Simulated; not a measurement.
# LaTiO3, a composed functional: a self-consistent calculation at fixed positions

Program: an electronic-structure code (development build), plane waves with its own PAW datasets. The cell is a known structure type with other elements put in, at an estimated volume. It was generated, and needn't be a real material.

## Input

Lengths are in Å, energies in eV and positions fractional. Keys for the starting density, mixing and convergence are left out.

```yaml
crystal:
  lattice:
    - [3.9088, 0.0, 0.0]
    - [0.0, 3.9088, 0.0]
    - [0.0, 0.0, 3.9088]
  atoms:
    - { symbol: La, position: [0.0, 0.0, 0.0] }
    - { symbol: Ti, position: [0.5, 0.5, 0.5] }
    - { symbol: O, position: [0.0, 0.5, 0.5] }
    - { symbol: O, position: [0.5, 0.0, 0.5] }
    - { symbol: O, position: [0.5, 0.5, 0.0] }
kpoints:
  mp_grid: { grid: [3, 3, 3], shift: [0, 0, 0] }
magnetization:
  spin_polarized: false
scf:
  occupations: { method: fermi_dirac }
hamiltonian:
  pseudopotentials: { kind: paw }
  xc:
    exchange: hjs_pbesol
    correlation: pbesol
    exx: { coeff: 0.21, omega: 0.209 }
basis:
  ecutwfc: 420
```

## Result

The hybrid ran on the mesh above. Its free energy and density were then corrected to a 5×5×5 mesh, by adding the change that a PBEsol run showed between the two meshes.

- Free energy: -10360.6746 eV per cell, -2072.1349 eV per atom (its zero depends on the PAW datasets)
- Valence electrons: 41
- k-points at the start of the run: 4
- Spin: not polarised

Electrons near each atom are the smooth valence density's integral over a sphere (radii in Å: La 1.40, Ti 1.40, O 0.95). The spheres may overlap, only waves up to 11 Å⁻¹ are summed, and the values aren't ionic charges.

| Atom | Electrons |
|---|---|
| La 1 | 8.08 |
| Ti 2 | 12.23 |
| O 3 | 5.77 |
| O 4 | 5.77 |
| O 5 | 5.77 |

Long-wave Fourier components of the smooth valence density, as the integral over the cell of the density times exp(-iG·r), in electrons:

| h k l | d, Å | Re | Im |
|---|---|---|---|
| 0 0 1 | 3.909 | -8.04 | 0.00 |
| 0 1 0 | 3.909 | -8.04 | 0.00 |
| 1 0 0 | 3.909 | -8.04 | 0.00 |
| 0 1 1 | 2.764 | 5.91 | 0.00 |
| 0 1 -1 | 2.764 | 5.91 | 0.00 |
| 1 0 1 | 2.764 | 5.91 | 0.00 |
| 1 0 -1 | 2.764 | 5.91 | 0.00 |
| 1 1 0 | 2.764 | 5.91 | 0.00 |
| 1 -1 0 | 2.764 | 5.91 | 0.00 |
| 1 1 1 | 2.257 | 7.23 | 0.00 |
| 1 1 -1 | 2.257 | 7.23 | 0.00 |
| 1 -1 1 | 2.257 | 7.23 | 0.00 |
| 1 -1 -1 | 2.257 | 7.23 | 0.00 |
| 0 0 2 | 1.954 | 14.7 | 0.00 |

This state isn't known to be the ground state.
